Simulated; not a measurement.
# Li3LaBi2, r2SCAN: a self-consistent calculation at fixed positions

Program: an electronic-structure code (development build), plane waves with its own PAW datasets. The cell is strained, with displaced atoms. It was generated, and needn't be a real material.

## Input

Lengths are in Å, energies in eV and positions fractional. Keys for the starting density, mixing and convergence are left out.

```yaml
crystal:
  lattice:
    - [4.610548, 0.007474, 0.075484]
    - [-2.298801, 3.919255, -0.00092]
    - [0.121119, 0.068224, 7.790468]
  atoms:
    - { symbol: Li, position: [0.380355, 0.563801, 0.637855] }
    - { symbol: Li, position: [0.727158, 0.349059, 0.37627] }
    - { symbol: Li, position: [0.948014, 0.001413, 0.482364] }
    - { symbol: La, position: [0.007528, 0.914755, 0.987203] }
    - { symbol: Bi, position: [0.372629, 0.700649, 0.248584] }
    - { symbol: Bi, position: [0.700782, 0.342284, 0.749722] }
kpoints:
  mp_grid: { grid: [5, 5, 3], shift: [0.0, 0.0, 0.0] }
magnetization:
  spin_polarized: false
scf:
  occupations: { method: fermi_dirac, width: 0.0258 }
  lower_state_search: "off"
hamiltonian:
  pseudopotentials: { kind: paw }
  xc: r2scan
basis:
  ecutwfc: 500
```

## Result

- Free energy: -31706.2819 eV per cell, -5284.3803 eV per atom (its zero depends on the PAW datasets)
- Energy extrapolated to zero smearing: -31706.2819 eV per cell
- Valence electrons: 50
- k-points at the start of the run: 38
- Spin: not polarised

Electrons near each atom are the smooth valence density's integral over a sphere (radii in Å: Li 1.40, La 1.40, Bi 1.40). The spheres may overlap, only waves up to 11 Å⁻¹ are summed, and the values aren't ionic charges.

| Atom | Electrons |
|---|---|
| Li 1 | 2.91 |
| Li 2 | 2.77 |
| Li 3 | 2.55 |
| La 4 | 8.21 |
| Bi 5 | 13.08 |
| Bi 6 | 13.17 |

Long-wave Fourier components of the smooth valence density, as its integral over the cell times exp(-iG·r), in electrons:

| h k l | d, Å | Re | Im |
|---|---|---|---|
| 0 0 1 | 7.787 | 2.91 | 0.58 |
| 1 0 0 | 3.979 | -4.35 | 3.50 |
| 1 -1 0 | 3.969 | -5.14 | -0.99 |
| 0 1 0 | 3.922 | -4.86 | 3.23 |
| 0 0 2 | 3.893 | -13.0 | 1.19 |
| 1 0 1 | 3.597 | -8.91 | 1.49 |
| 1 -1 1 | 3.562 | 16.5 | -3.29 |
| 0 1 1 | 3.529 | 19.1 | 0.60 |
| 1 -1 -1 | 3.510 | -10.6 | -3.81 |
| 1 0 -1 | 3.491 | 17.2 | -4.38 |
| 0 1 -1 | 3.478 | -10.3 | 6.02 |
| 1 0 2 | 2.835 | 9.57 | 0.98 |
| 1 -1 2 | 2.805 | 15.5 | -3.42 |
| 0 1 2 | 2.788 | 13.1 | 2.21 |

This state isn't known to be the ground state.
